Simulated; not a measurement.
# Tl2Nd2, r2SCAN +U: a self-consistent calculation at fixed positions

Program: an electronic-structure code (development build), plane waves with its own PAW datasets. The cell matches entry 1523864 of the Crystallography Open Database, at 1.046 times its volume per atom.

## Input

Lengths are in Å, energies in eV and positions fractional. Keys for the starting density, mixing and convergence are left out.

```yaml
crystal:
  lattice:
    - [7.81217771, 0.0, 0.0]
    - [0.0, 3.90608885, 0.0]
    - [0.0, 0.0, 3.90608885]
  atoms:
    - { symbol: Tl, position: [0.25, 0.5, 0.5], spin: 0.0 }
    - { symbol: Tl, position: [0.75, 0.5, 0.5], spin: 0.0 }
    - { symbol: Nd, position: [0.0, 0.0, 0.0], spin: 3.0 }
    - { symbol: Nd, position: [0.5, 0.0, 0.0], spin: -3.0 }
kpoints:
  mp_grid: { grid: [3, 5, 5], shift: [0.0, 0.5, 0.5] }
magnetization:
  spin_polarized: true
scf:
  occupations: { method: methfessel_paxton, width: 0.0419 }
hamiltonian:
  pseudopotentials: { kind: paw }
  xc: r2scan
  hubbard:
    projectors: all-electron-ortho-atomic
    sites: [{ species: Nd, l: f, u_eff: 4.44 }]
basis:
  ecutwfc: 500
```

## Result

- Free energy: -37608.9805 eV per cell, -9402.2451 eV per atom (its zero depends on the PAW datasets)
- Energy extrapolated to zero smearing: -37608.9805 eV per cell
- Valence electrons: 54
- k-points at the start of the run: 38 (the crystal's symmetry wasn't imposed)
- Spin: collinear
- Total spin moment of the cell: about 0.0 μB

Electrons near each atom are the smooth valence density's integral over a sphere (radii in Å: Tl 1.40, Nd 1.40). The spheres may overlap, only waves up to 11 Å⁻¹ are summed, and the values aren't ionic charges. The spin moments are the program's own, from other spheres that don't overlap.

| Atom | Electrons | Spin moment, μB |
|---|---|---|
| Tl 1 | 11.39 | 0.00 |
| Tl 2 | 11.39 | 0.00 |
| Nd 3 | 11.42 | 3.30 |
| Nd 4 | 11.42 | -3.30 |

Long-wave Fourier components of the smooth valence density, as its integral over the cell times exp(-iG·r), in electrons:

| h k l | d, Å | Re | Im |
|---|---|---|---|
| 2 0 0 | 3.906 | -0.61 | 0.00 |
| 0 0 1 | 3.906 | -0.63 | 0.00 |
| 0 1 0 | 3.906 | -0.63 | 0.00 |
| 2 0 1 | 2.762 | 24.0 | 0.00 |
| 2 0 -1 | 2.762 | 24.0 | 0.00 |
| 2 1 0 | 2.762 | 24.0 | 0.00 |
| 2 -1 0 | 2.762 | 24.0 | 0.00 |
| 0 1 1 | 2.762 | 24.0 | 0.00 |
| 0 1 -1 | 2.762 | 24.0 | 0.00 |
| 2 1 1 | 2.255 | -0.92 | 0.00 |
| 2 1 -1 | 2.255 | -0.92 | 0.00 |
| 2 -1 1 | 2.255 | -0.92 | 0.00 |
| 2 -1 -1 | 2.255 | -0.92 | 0.00 |
| 4 0 0 | 1.953 | 13.2 | 0.00 |

This state isn't known to be the ground state. An open f shell has many self-consistent states, and a run often ends in a higher one.
